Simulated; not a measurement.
# CsBr, PBEsol: a self-consistent calculation at fixed positions

Program: an electronic-structure code (development build), plane waves with its own PAW datasets. The cell is a known structure type with other elements put in, at an estimated volume. It was generated, and needn't be a real material.

## Input

Lengths are in Å, energies in eV and positions fractional. Keys for the starting density, mixing and convergence are left out.

```yaml
crystal:
  lattice:
    - [0.0, 3.507695, 3.507695]
    - [3.507695, 0.0, 3.507695]
    - [3.507695, 3.507695, 0.0]
  atoms:
    - { symbol: Cs, position: [0.0, 0.0, 0.0] }
    - { symbol: Br, position: [0.5, 0.5, 0.5] }
kpoints:
  mp_grid: { grid: [5, 5, 5], shift: [0.0, 0.0, 0.0] }
magnetization:
  spin_polarized: false
scf:
  occupations: { method: fermi_dirac }
  lower_state_search: "off"
hamiltonian:
  pseudopotentials: { kind: paw }
  xc: pbesol
basis:
  ecutwfc: 420
```

## Result

- Free energy: -8325.8177 eV per cell, -4162.9089 eV per atom (its zero depends on the PAW datasets)
- Energy extrapolated to zero smearing: -8325.8177 eV per cell
- Valence electrons: 16
- k-points at the start of the run: 10
- Spin: not polarised

Electrons near each atom are the smooth valence density's integral over a sphere (radii in Å: Cs 1.40, Br 1.40). The spheres may overlap, only waves up to 11 Å⁻¹ are summed, and the values aren't ionic charges.

| Atom | Electrons |
|---|---|
| Cs 1 | 6.70 |
| Br 2 | 6.10 |

Long-wave Fourier components of the smooth valence density, as its integral over the cell times exp(-iG·r), in electrons:

| h k l | d, Å | Re | Im |
|---|---|---|---|
| 0 0 1 | 4.050 | 0.31 | 0.00 |
| 0 1 0 | 4.050 | 0.31 | 0.00 |
| 1 0 0 | 4.050 | 0.31 | 0.00 |
| 1 1 1 | 4.050 | 0.31 | 0.00 |
| 0 1 1 | 3.508 | 7.71 | 0.00 |
| 1 0 1 | 3.508 | 7.71 | 0.00 |
| 1 1 0 | 3.508 | 7.71 | 0.00 |
| 0 1 -1 | 2.480 | 3.61 | 0.00 |
| 1 0 -1 | 2.480 | 3.61 | 0.00 |
| 1 1 2 | 2.480 | 3.61 | 0.00 |
| 1 2 1 | 2.480 | 3.61 | 0.00 |
| 1 -1 0 | 2.480 | 3.61 | 0.00 |
| 2 1 1 | 2.480 | 3.61 | 0.00 |
| 0 1 2 | 2.115 | -0.06 | 0.00 |

This state isn't known to be the ground state.
